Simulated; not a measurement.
# SrPt3Al2, r2SCAN: a self-consistent calculation at fixed positions

Program: an electronic-structure code (development build), plane waves with its own PAW datasets. The cell is strained, with displaced atoms. It was generated, and needn't be a real material.

## Input

Lengths are in Å, energies in eV and positions fractional. Keys for the starting density, mixing and convergence are left out.

```yaml
crystal:
  lattice:
    - [5.620219, -0.025898, -0.076138]
    - [-2.832538, 4.821998, 0.067793]
    - [-0.052354, 0.0236, 3.871359]
  atoms:
    - { symbol: Sr, position: [0.003813, 0.981401, 0.020656] }
    - { symbol: Pt, position: [0.474479, 0.999362, 0.524694] }
    - { symbol: Pt, position: [0.479667, 0.440855, 0.542588] }
    - { symbol: Pt, position: [0.052866, 0.462096, 0.495327] }
    - { symbol: Al, position: [0.660055, 0.324758, 0.014483] }
    - { symbol: Al, position: [0.324451, 0.652141, 0.959436] }
kpoints:
  mp_grid: { grid: [4, 4, 5], shift: [0.5, 0.0, 0.5] }
magnetization:
  spin_polarized: false
scf:
  occupations: { method: cold, width: 0.0382 }
  lower_state_search: "off"
hamiltonian:
  pseudopotentials: { kind: paw }
  xc: r2scan
basis:
  ecutwfc: 500
```

## Result

- Free energy: -42250.6725 eV per cell, -7041.7787 eV per atom (its zero depends on the PAW datasets)
- Energy extrapolated to zero smearing: -42250.6725 eV per cell
- Valence electrons: 70
- k-points at the start of the run: 40
- Spin: not polarised

Electrons near each atom are the smooth valence density's integral over a sphere (radii in Å: Sr 1.40, Pt 1.40, Al 1.40). The spheres may overlap, only waves up to 11 Å⁻¹ are summed, and the values aren't ionic charges.

| Atom | Electrons |
|---|---|
| Sr 1 | 8.12 |
| Pt 2 | 17.36 |
| Pt 3 | 17.47 |
| Pt 4 | 17.38 |
| Al 5 | 2.69 |
| Al 6 | 2.93 |

Long-wave Fourier components of the smooth valence density, as its integral over the cell times exp(-iG·r), in electrons:

| h k l | d, Å | Re | Im |
|---|---|---|---|
| 1 -1 0 | 4.870 | -7.27 | 1.15 |
| 1 0 0 | 4.832 | -9.73 | -9.31 |
| 0 1 0 | 4.809 | -7.91 | -8.05 |
| 0 0 1 | 3.870 | -30.8 | 4.63 |
| 1 -1 -1 | 3.075 | 13.1 | -3.15 |
| 1 0 -1 | 3.046 | 14.3 | 12.2 |
| 0 1 1 | 3.033 | 14.6 | 5.47 |
| 0 1 -1 | 2.997 | 12.7 | 8.14 |
| 1 0 1 | 2.996 | 15.4 | 0.94 |
| 1 -1 1 | 2.987 | 14.5 | -1.52 |
| 2 -1 0 | 2.809 | -1.94 | 11.8 |
| 1 -2 0 | 2.795 | -6.64 | -4.09 |
| 1 1 0 | 2.774 | -6.41 | 4.59 |
| 2 -2 0 | 2.435 | 22.6 | -10.2 |

This state isn't known to be the ground state.
